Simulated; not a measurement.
# K2O8Pb2, PBE: a self-consistent calculation at fixed positions

Program: an electronic-structure code (development build), plane waves with its own PAW datasets. The cell is a known structure type with other elements put in, at an estimated volume. It was generated, and needn't be a real material.

## Input

Lengths are in Å, energies in eV and positions fractional. Keys for the starting density, mixing and convergence are left out.

```yaml
crystal:
  lattice:
    - [0.0, 6.005563, 0.0]
    - [6.005563, 0.0, 0.0]
    - [3.002781, 3.002781, -6.725488]
  atoms:
    - { symbol: K, position: [0.875, 0.625, 0.75] }
    - { symbol: K, position: [0.125, 0.375, 0.25] }
    - { symbol: O, position: [0.231, 0.3199, 0.5956] }
    - { symbol: O, position: [0.8199, 0.1734, 0.0956] }
    - { symbol: O, position: [0.6734, 0.0845, 0.5956] }
    - { symbol: O, position: [0.5845, 0.731, 0.0956] }
    - { symbol: O, position: [0.769, 0.6801, 0.4044] }
    - { symbol: O, position: [0.1801, 0.8266, 0.9044] }
    - { symbol: O, position: [0.3266, 0.9155, 0.4044] }
    - { symbol: O, position: [0.4155, 0.269, 0.9044] }
    - { symbol: Pb, position: [0.375, 0.125, 0.75] }
    - { symbol: Pb, position: [0.625, 0.875, 0.25] }
kpoints:
  mp_grid: { grid: [4, 4, 3], shift: [0.5, 0.5, 0.5] }
magnetization:
  spin_polarized: false
scf:
  occupations: { method: fermi_dirac }
  lower_state_search: "off"
hamiltonian:
  pseudopotentials: { kind: paw }
  xc: pbe
basis:
  ecutwfc: 420
```

## Result

- Free energy: -31402.0195 eV per cell, -2616.8350 eV per atom (its zero depends on the PAW datasets)
- Energy extrapolated to zero smearing: -31401.6706 eV per cell
- Valence electrons: 94
- k-points at the start of the run: 24
- Spin: not polarised

Electrons near each atom are the smooth valence density's integral over a sphere (radii in Å: K 1.40, O 0.95, Pb 1.40). The spheres may overlap, only waves up to 11 Å⁻¹ are summed, and the values aren't ionic charges.

| Atom | Electrons |
|---|---|
| K 1 | 7.79 |
| K 2 | 7.79 |
| O 3 | 5.57 |
| O 4 | 5.57 |
| O 5 | 5.57 |
| O 6 | 5.57 |
| O 7 | 5.57 |
| O 8 | 5.57 |
| O 9 | 5.57 |
| O 10 | 5.57 |
| Pb 11 | 13.60 |
| Pb 12 | 13.60 |

Long-wave Fourier components of the smooth valence density, as its integral over the cell times exp(-iG·r), in electrons:

| h k l | d, Å | Re | Im |
|---|---|---|---|
| 0 1 0 | 5.484 | 14.0 | 0.00 |
| 0 1 1 | 5.484 | 14.0 | 0.00 |
| 1 0 0 | 5.484 | -14.0 | 0.00 |
| 1 0 1 | 5.484 | 14.0 | 0.00 |
| 0 1 2 | 3.593 | -13.1 | 0.00 |
| 0 1 -1 | 3.593 | -13.1 | 0.00 |
| 1 0 2 | 3.593 | 13.1 | 0.00 |
| 1 0 -1 | 3.593 | -13.1 | 0.00 |
| 1 1 0 | 3.591 | -31.7 | 0.00 |
| 1 1 2 | 3.591 | 31.7 | 0.00 |
| 1 -1 1 | 3.591 | 31.7 | 0.00 |
| 1 -1 -1 | 3.591 | -31.7 | 0.00 |
| 0 0 2 | 3.363 | -13.7 | 0.00 |
| 0 2 1 | 3.003 | 9.96 | 0.00 |

This state isn't known to be the ground state.
